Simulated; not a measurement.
# Sr4Li4Sb4, a composed functional: a self-consistent calculation at fixed positions

Program: an electronic-structure code (development build), plane waves with its own PAW datasets. The cell matches entry 1528545 of the Crystallography Open Database, at 1.010 times its volume per atom.

## Input

Lengths are in Å, energies in eV and positions fractional. Keys for the starting density, mixing and convergence are left out.

```yaml
crystal:
  lattice:
    - [8.070856, 0.0, 0.0]
    - [0.0, 4.83262, 0.0]
    - [0.0, 0.0, 8.483349]
  atoms:
    - { symbol: Sr, position: [0.0034, 0.25, 0.2909] }
    - { symbol: Sr, position: [0.4966, 0.75, 0.7909] }
    - { symbol: Sr, position: [0.5034, 0.25, 0.2091] }
    - { symbol: Sr, position: [0.9966, 0.75, 0.7091] }
    - { symbol: Li, position: [0.339, 0.75, 0.4243] }
    - { symbol: Li, position: [0.161, 0.25, 0.9243] }
    - { symbol: Li, position: [0.839, 0.75, 0.0757] }
    - { symbol: Li, position: [0.661, 0.25, 0.5757] }
    - { symbol: Sb, position: [0.2752, 0.25, 0.5927] }
    - { symbol: Sb, position: [0.2248, 0.75, 0.0927] }
    - { symbol: Sb, position: [0.7752, 0.25, 0.9073] }
    - { symbol: Sb, position: [0.7248, 0.75, 0.4073] }
kpoints:
  mp_grid: { grid: [3, 4, 2], shift: [0.5, 0.5, 0.0] }
magnetization:
  spin_polarized: false
scf:
  occupations: { method: fermi_dirac }
  lower_state_search: "off"
hamiltonian:
  pseudopotentials: { kind: paw }
  xc: { exchange: { rpw86: 0.41, slater: 0.59 }, correlation: pbe }
basis:
  ecutwfc: 420
```

## Result

- Free energy: -40253.3766 eV per cell, -3354.4480 eV per atom (its zero depends on the PAW datasets)
- Energy extrapolated to zero smearing: -40253.3757 eV per cell
- Valence electrons: 112
- k-points at the start of the run: 8
- Spin: not polarised

Electrons near each atom are the smooth valence density's integral over a sphere (radii in Å: Sr 1.40, Li 1.40, Sb 1.40). The spheres may overlap, only waves up to 11 Å⁻¹ are summed, and the values aren't ionic charges.

| Atom | Electrons |
|---|---|
| Sr 1 | 8.01 |
| Sr 2 | 8.01 |
| Sr 3 | 8.01 |
| Sr 4 | 8.01 |
| Li 5 | 2.64 |
| Li 6 | 2.64 |
| Li 7 | 2.64 |
| Li 8 | 2.64 |
| Sb 9 | 13.19 |
| Sb 10 | 13.19 |
| Sb 11 | 13.19 |
| Sb 12 | 13.19 |

Long-wave Fourier components of the smooth valence density, as the integral over the cell of the density times exp(-iG·r), in electrons:

| h k l | d, Å | Re | Im |
|---|---|---|---|
| 1 0 1 | 5.847 | 3.67 | 0.00 |
| 1 0 -1 | 5.847 | 3.67 | 0.00 |
| 0 0 2 | 4.242 | 0.78 | 0.00 |
| 0 1 1 | 4.199 | 4.36 | 0.00 |
| 0 1 -1 | 4.199 | -4.36 | 0.00 |
| 2 0 0 | 4.035 | -21.2 | 0.00 |
| 1 0 2 | 3.755 | -32.4 | 0.00 |
| 1 0 -2 | 3.755 | 32.4 | 0.00 |
| 1 1 1 | 3.725 | 28.5 | 0.00 |
| 1 1 -1 | 3.725 | 28.5 | 0.00 |
| 1 -1 1 | 3.725 | -28.5 | 0.00 |
| 1 -1 -1 | 3.725 | -28.5 | 0.00 |
| 2 0 1 | 3.644 | -4.69 | 0.00 |
| 2 0 -1 | 3.644 | 4.69 | 0.00 |

This state isn't known to be the ground state.
